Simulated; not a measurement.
# Mo, r2SCAN: a self-consistent calculation at fixed positions

Program: an electronic-structure code (development build), plane waves with its own PAW datasets. The cell is a known structure type with other elements put in, at an estimated volume. It was generated, and needn't be a real material.

## Input

Lengths are in Å, energies in eV and positions fractional. Keys for the starting density, mixing and convergence are left out.

```yaml
crystal:
  lattice:
    - [-1.58219, 1.58219, 1.58219]
    - [1.58219, -1.58219, 1.58219]
    - [1.58219, 1.58219, -1.58219]
  atoms:
    - { symbol: Mo, position: [0.0, 0.0, 0.0] }
kpoints:
  mp_grid: { grid: [8, 8, 8], shift: [0.5, 0.5, 0.5] }
magnetization:
  spin_polarized: false
scf:
  occupations: { method: fermi_dirac }
  lower_state_search: "off"
hamiltonian:
  pseudopotentials: { kind: paw }
  xc: r2scan
basis:
  ecutwfc: 500
```

## Result

- Free energy: -4967.6016 eV per cell, -4967.6016 eV per atom (its zero depends on the PAW datasets)
- Energy extrapolated to zero smearing: -4967.5883 eV per cell
- Valence electrons: 14
- k-points at the start of the run: 26
- Spin: not polarised

Electrons near each atom are the smooth valence density's integral over a sphere (radii in Å: Mo 1.40). The spheres may overlap, only waves up to 11 Å⁻¹ are summed, and the values aren't ionic charges.

| Atom | Electrons |
|---|---|
| Mo 1 | 12.81 |

Long-wave Fourier components of the smooth valence density, as its integral over the cell times exp(-iG·r), in electrons:

| h k l | d, Å | Re | Im |
|---|---|---|---|
| 0 0 1 | 2.238 | 5.21 | 0.00 |
| 0 1 0 | 2.238 | 5.21 | 0.00 |
| 0 1 -1 | 2.238 | 5.21 | 0.00 |
| 1 0 0 | 2.238 | 5.21 | 0.00 |
| 1 0 -1 | 2.238 | 5.21 | 0.00 |
| 1 -1 0 | 2.238 | 5.21 | 0.00 |
| 1 1 -1 | 1.582 | 2.52 | 0.00 |
| 1 -1 1 | 1.582 | 2.52 | 0.00 |
| 1 -1 -1 | 1.582 | 2.52 | 0.00 |
| 0 1 1 | 1.292 | 1.32 | 0.00 |
| 0 1 -2 | 1.292 | 1.32 | 0.00 |
| 1 0 1 | 1.292 | 1.32 | 0.00 |
| 1 0 -2 | 1.292 | 1.32 | 0.00 |
| 1 -2 0 | 1.292 | 1.32 | 0.00 |

This state isn't known to be the ground state.
